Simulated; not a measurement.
# Ga12Sr2B, r2SCAN: a self-consistent calculation at fixed positions

Program: an electronic-structure code (development build), plane waves with its own PAW datasets. The cell is a crystal's, with a point defect. It was generated, and needn't be a real material.

## Input

Lengths are in Å, energies in eV and positions fractional. Keys for the starting density, mixing and convergence are left out.

```yaml
crystal:
  lattice:
    - [6.274221, -0.132693, -0.22248]
    - [-0.132693, 6.100646, 0.00055]
    - [-0.285195, 0.000705, 8.01826]
  atoms:
    - { symbol: Ga, position: [0.010099, 0.009206, 0.191623] }
    - { symbol: Ga, position: [0.99221, 0.007499, 0.855116] }
    - { symbol: Ga, position: [0.450082, 0.491592, 0.836518] }
    - { symbol: Ga, position: [0.475695, 0.541702, 0.177631] }
    - { symbol: Ga, position: [0.180219, 0.704889, 0.368522] }
    - { symbol: Ga, position: [0.296456, 0.170195, 0.354787] }
    - { symbol: Ga, position: [0.773538, 0.292397, 0.366587] }
    - { symbol: Ga, position: [0.668371, 0.821473, 0.354868] }
    - { symbol: Ga, position: [0.237021, 0.309969, 0.649709] }
    - { symbol: Ga, position: [0.329956, 0.787039, 0.672103] }
    - { symbol: Ga, position: [0.82392, 0.719369, 0.636941] }
    - { symbol: Ga, position: [0.677232, 0.160354, 0.634778] }
    - { symbol: Sr, position: [0.975215, 0.448263, 0.019238] }
    - { symbol: Sr, position: [0.482214, 0.973043, 0.981403] }
    - { symbol: B, position: [0.026322, 0.996907, 0.538115] }
kpoints:
  mp_grid: { grid: [3, 3, 3], shift: [0.0, 0.0, 0.0] }
magnetization:
  spin_polarized: false
scf:
  occupations: { method: fermi_dirac }
  lower_state_search: "off"
hamiltonian:
  pseudopotentials: { kind: paw }
  xc: r2scan
basis:
  ecutwfc: 500
```

## Result

- Free energy: -52748.7245 eV per cell, -3516.5816 eV per atom (its zero depends on the PAW datasets)
- Energy extrapolated to zero smearing: -52748.6358 eV per cell
- Valence electrons: 179
- k-points at the start of the run: 14
- Spin: not polarised

Electrons near each atom are the smooth valence density's integral over a sphere (radii in Å: Ga 1.40, Sr 1.40, B 1.15). The spheres may overlap, only waves up to 11 Å⁻¹ are summed, and the values aren't ionic charges.

| Atom | Electrons |
|---|---|
| Ga 1 | 12.20 |
| Ga 2 | 12.04 |
| Ga 3 | 12.26 |
| Ga 4 | 12.04 |
| Ga 5 | 11.97 |
| Ga 6 | 12.02 |
| Ga 7 | 11.91 |
| Ga 8 | 12.01 |
| Ga 9 | 12.13 |
| Ga 10 | 12.09 |
| Ga 11 | 12.04 |
| Ga 12 | 11.96 |
| Sr 13 | 8.06 |
| Sr 14 | 8.09 |
| B 15 | 2.46 |

Long-wave Fourier components of the smooth valence density, as its integral over the cell times exp(-iG·r), in electrons:

| h k l | d, Å | Re | Im |
|---|---|---|---|
| 0 0 1 | 8.003 | -22.2 | 0.01 |
| 1 0 0 | 6.258 | -4.00 | -6.64 |
| 0 1 0 | 6.096 | 9.90 | 2.38 |
| 1 0 -1 | 5.109 | -1.92 | -0.03 |
| 0 1 -1 | 4.855 | -5.09 | 0.28 |
| 0 1 1 | 4.845 | -4.84 | -1.84 |
| 1 0 1 | 4.768 | 4.52 | -7.43 |
| 1 -1 0 | 4.464 | 20.3 | 9.69 |
| 1 1 0 | 4.276 | 21.7 | 4.00 |
| 0 0 2 | 4.002 | -27.1 | 4.95 |
| 1 -1 -1 | 3.982 | 14.6 | 5.29 |
| 1 1 -1 | 3.852 | 23.4 | -6.11 |
| 1 -1 1 | 3.819 | 9.65 | 6.95 |
| 1 1 1 | 3.696 | 2.35 | -12.3 |

This state isn't known to be the ground state.
